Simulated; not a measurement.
# Li4Mn4O12, PBE +U: a self-consistent calculation at fixed positions

Program: an electronic-structure code (development build), plane waves with its own PAW datasets. The cell is a known structure type with other elements put in, at an estimated volume. It was generated, and needn't be a real material.

## Input

Lengths are in Å, energies in eV and positions fractional. Keys for the starting density, mixing and convergence are left out.

```yaml
crystal:
  lattice:
    - [10.35100062, 0.0, 0.0]
    - [-2.58774966, 4.48212048, 0.0]
    - [-2.58774966, 1.49403983, 4.52062589]
  atoms:
    - { symbol: Li, position: [0.125, 0.75, 0.75] }
    - { symbol: Li, position: [0.625, 0.75, 0.75] }
    - { symbol: Li, position: [0.375, 0.25, 0.25] }
    - { symbol: Li, position: [0.875, 0.25, 0.25] }
    - { symbol: Mn, position: [0.0, 0.0, 0.0], spin: 4.5 }
    - { symbol: Mn, position: [0.5, 0.0, 0.0], spin: -4.5 }
    - { symbol: Mn, position: [0.25, 0.5, 0.5], spin: 4.5 }
    - { symbol: Mn, position: [0.75, 0.5, 0.5], spin: -4.5 }
    - { symbol: O, position: [0.0712, 0.25, 0.2499] }
    - { symbol: O, position: [0.5712, 0.25, 0.2499] }
    - { symbol: O, position: [0.375, 0.6425, 0.2499] }
    - { symbol: O, position: [0.875, 0.6425, 0.2499] }
    - { symbol: O, position: [0.17875, 0.8576, 0.2499] }
    - { symbol: O, position: [0.67875, 0.8576, 0.2499] }
    - { symbol: O, position: [0.4288, 0.75, 0.7501] }
    - { symbol: O, position: [0.9288, 0.75, 0.7501] }
    - { symbol: O, position: [0.125, 0.3575, 0.7501] }
    - { symbol: O, position: [0.625, 0.3575, 0.7501] }
    - { symbol: O, position: [0.32125, 0.1424, 0.7501] }
    - { symbol: O, position: [0.82125, 0.1424, 0.7501] }
kpoints:
  mp_grid: { grid: [2, 4, 4], shift: [0.0, 0.0, 0.0] }
magnetization:
  spin_polarized: true
scf:
  occupations: { method: fermi_dirac, width: 0.0104 }
hamiltonian:
  pseudopotentials: { kind: paw }
  xc: pbe
  hubbard:
    projectors: all-electron-ortho-atomic
    sites: [{ species: Mn, l: d, u: 2.08, j: 0.65 }]
basis:
  ecutwfc: 420
```

## Result

- Free energy: -23218.6169 eV per cell, -1160.9308 eV per atom (its zero depends on the PAW datasets)
- Energy extrapolated to zero smearing: -23218.6142 eV per cell
- Valence electrons: 144
- k-points at the start of the run: 20
- Spin: collinear
- Total spin moment of the cell: about -8.0 μB

Electrons near each atom are the smooth valence density's integral over a sphere (radii in Å: Li 1.40, Mn 1.40, O 0.95). The spheres may overlap, only waves up to 11 Å⁻¹ are summed, and the values aren't ionic charges. The spin moments are the program's own, from other spheres that don't overlap.

| Atom | Electrons | Spin moment, μB |
|---|---|---|
| Li 1 | 3.03 | -0.01 |
| Li 2 | 3.03 | -0.01 |
| Li 3 | 3.03 | -0.01 |
| Li 4 | 3.03 | -0.01 |
| Mn 5 | 15.19 | -2.50 |
| Mn 6 | 15.19 | -2.50 |
| Mn 7 | 15.19 | -2.51 |
| Mn 8 | 15.19 | -2.51 |
| O 9 | 5.56 | 0.26 |
| O 10 | 5.56 | 0.26 |
| O 11 | 5.56 | 0.26 |
| O 12 | 5.56 | 0.26 |
| O 13 | 5.56 | 0.26 |
| O 14 | 5.56 | 0.26 |
| O 15 | 5.56 | 0.26 |
| O 16 | 5.56 | 0.26 |
| O 17 | 5.56 | 0.26 |
| O 18 | 5.56 | 0.26 |
| O 19 | 5.56 | 0.26 |
| O 20 | 5.56 | 0.26 |

Long-wave Fourier components of the smooth valence density, as its integral over the cell times exp(-iG·r), in electrons:

| h k l | d, Å | Re | Im |
|---|---|---|---|
| 0 0 1 | 4.521 | 0.04 | 0.00 |
| 0 1 1 | 3.739 | 48.2 | 0.00 |
| 2 0 -1 | 3.739 | 48.2 | 0.00 |
| 2 -1 0 | 3.739 | 48.2 | 0.00 |
| 0 1 -1 | 2.704 | 35.8 | 0.00 |
| 2 0 1 | 2.704 | 35.9 | 0.00 |
| 2 -1 -2 | 2.704 | 35.8 | 0.00 |
| 2 1 0 | 2.588 | 22.3 | 0.00 |
| 2 -2 -1 | 2.588 | 22.3 | 0.00 |
| 4 -1 -1 | 2.588 | 22.3 | 0.00 |
| 0 0 2 | 2.260 | -15.1 | 0.00 |
| 2 1 -1 | 2.246 | 30.7 | 0.00 |
| 2 1 1 | 2.246 | -30.7 | 0.00 |
| 2 -2 0 | 2.246 | -30.7 | 0.00 |

This state isn't known to be the ground state.
